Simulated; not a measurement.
# TbTaSr2O6, PBE: a self-consistent calculation at fixed positions

Program: an electronic-structure code (development build), plane waves with its own PAW datasets. The cell is a known structure type with other elements put in, then strained and with its atoms displaced. It was generated, and needn't be a real material.

## Input

Lengths are in Å, energies in eV and positions fractional. Keys for the starting density, mixing and convergence are left out.

```yaml
crystal:
  lattice:
    - [0.076175, 4.103898, 4.144233]
    - [4.162041, 0.143576, 4.076831]
    - [4.25654, 4.130995, 0.049077]
  atoms:
    - { symbol: Tb, position: [0.012489, 0.9888, 0.005519] }
    - { symbol: Ta, position: [0.501232, 0.49656, 0.50015] }
    - { symbol: Sr, position: [0.253734, 0.252796, 0.245199] }
    - { symbol: Sr, position: [0.759789, 0.755536, 0.735662] }
    - { symbol: O, position: [0.741101, 0.256945, 0.256747] }
    - { symbol: O, position: [0.249661, 0.738064, 0.258725] }
    - { symbol: O, position: [0.263857, 0.743895, 0.730689] }
    - { symbol: O, position: [0.74114, 0.256682, 0.741597] }
    - { symbol: O, position: [0.257676, 0.262247, 0.732747] }
    - { symbol: O, position: [0.749232, 0.733243, 0.267272] }
kpoints:
  mp_grid: { grid: [4, 4, 4], shift: [0.0, 0.5, 0.5] }
magnetization:
  spin_polarized: false
scf:
  occupations: { method: fermi_dirac }
  lower_state_search: "off"
hamiltonian:
  pseudopotentials: { kind: paw }
  xc: pbe
basis:
  ecutwfc: 420
```

## Result

- Free energy: -30378.1882 eV per cell, -3037.8188 eV per atom (its zero depends on the PAW datasets)
- Energy extrapolated to zero smearing: -30377.7861 eV per cell
- Valence electrons: 88
- k-points at the start of the run: 32
- Spin: not polarised

Electrons near each atom are the smooth valence density's integral over a sphere (radii in Å: Tb 1.40, Ta 1.40, Sr 1.40, O 0.95). The spheres may overlap, only waves up to 11 Å⁻¹ are summed, and the values aren't ionic charges.

| Atom | Electrons |
|---|---|
| Tb 1 | 17.61 |
| Ta 2 | 12.05 |
| Sr 3 | 7.98 |
| Sr 4 | 7.98 |
| O 5 | 5.74 |
| O 6 | 5.81 |
| O 7 | 5.75 |
| O 8 | 5.76 |
| O 9 | 5.78 |
| O 10 | 5.76 |

Long-wave Fourier components of the smooth valence density, as its integral over the cell times exp(-iG·r), in electrons:

| h k l | d, Å | Re | Im |
|---|---|---|---|
| 1 1 1 | 4.838 | 4.87 | -0.77 |
| 0 0 1 | 4.759 | 2.64 | -0.57 |
| 1 0 0 | 4.720 | 4.60 | -1.08 |
| 0 1 0 | 4.616 | 3.74 | 0.81 |
| 0 1 1 | 4.168 | 21.0 | 0.18 |
| 1 1 0 | 4.085 | 20.8 | 1.24 |
| 1 0 1 | 4.042 | 20.6 | -2.15 |
| 1 1 2 | 2.964 | 18.0 | -1.36 |
| 1 0 -1 | 2.925 | 17.8 | -0.51 |
| 2 1 1 | 2.915 | 17.6 | -2.16 |
| 1 2 1 | 2.910 | 17.6 | 0.54 |
| 1 -1 0 | 2.843 | 17.0 | -2.30 |
| 0 1 -1 | 2.833 | 17.1 | -0.09 |
| 1 2 2 | 2.534 | 6.02 | -0.18 |

This state isn't known to be the ground state.
